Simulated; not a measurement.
# CdRh, a composed functional: a self-consistent calculation at fixed positions

Program: an electronic-structure code (development build), plane waves with its own PAW datasets. The cell is a known structure type with other elements put in, at an estimated volume. It was generated, and needn't be a real material.

## Input

Lengths are in Å, energies in eV and positions fractional. Keys for the starting density, mixing and convergence are left out.

```yaml
crystal:
  lattice:
    - [0.0, 2.465419, 2.465419]
    - [2.465419, 0.0, 2.465419]
    - [2.465419, 2.465419, 0.0]
  atoms:
    - { symbol: Cd, position: [0.0, 0.0, 0.0] }
    - { symbol: Rh, position: [0.5, 0.5, 0.5], spin: 1.0 }
kpoints:
  mp_grid: { grid: [6, 6, 6], shift: [0, 0, 0] }
magnetization:
  spin_polarized: true
scf:
  occupations: { method: fermi_dirac }
hamiltonian:
  pseudopotentials: { kind: paw }
  xc:
    exchange: hjs_pbesol
    correlation: pbesol
    exx: { coeff: 0.336, omega: 0.159 }
basis:
  ecutwfc: 420
```

## Result

- Free energy: -14578.0717 eV per cell, -7289.0358 eV per atom (its zero depends on the PAW datasets)
- Energy extrapolated to zero smearing: -14578.0586 eV per cell
- Valence electrons: 37
- k-points at the start of the run: 16
- Spin: collinear
- Total spin moment of the cell: about 0.5 μB

Electrons near each atom are the smooth valence density's integral over a sphere (radii in Å: Cd 1.40, Rh 1.40). The spheres may overlap, only waves up to 11 Å⁻¹ are summed, and the values aren't ionic charges. The spin moments are the program's own, from other spheres that don't overlap.

| Atom | Electrons | Spin moment, μB |
|---|---|---|
| Cd 1 | 19.44 | 0.02 |
| Rh 2 | 16.68 | 0.49 |

Long-wave Fourier components of the smooth valence density, as its integral over the cell times exp(-iG·r), in electrons:

| h k l | d, Å | Re | Im |
|---|---|---|---|
| 0 0 1 | 2.847 | 2.67 | 0.00 |
| 0 1 0 | 2.847 | 2.67 | 0.00 |
| 1 0 0 | 2.847 | 2.67 | 0.00 |
| 1 1 1 | 2.847 | 2.67 | 0.00 |
| 0 1 1 | 2.465 | 20.4 | 0.00 |
| 1 0 1 | 2.465 | 20.4 | 0.00 |
| 1 1 0 | 2.465 | 20.4 | 0.00 |
| 0 1 -1 | 1.743 | 13.0 | 0.00 |
| 1 0 -1 | 1.743 | 13.0 | 0.00 |
| 1 1 2 | 1.743 | 12.9 | 0.00 |
| 1 -1 0 | 1.743 | 12.9 | 0.00 |
| 1 2 1 | 1.743 | 13.0 | 0.00 |
| 2 1 1 | 1.743 | 13.0 | 0.00 |
| 0 1 2 | 1.487 | 2.06 | 0.00 |

This state isn't known to be the ground state.
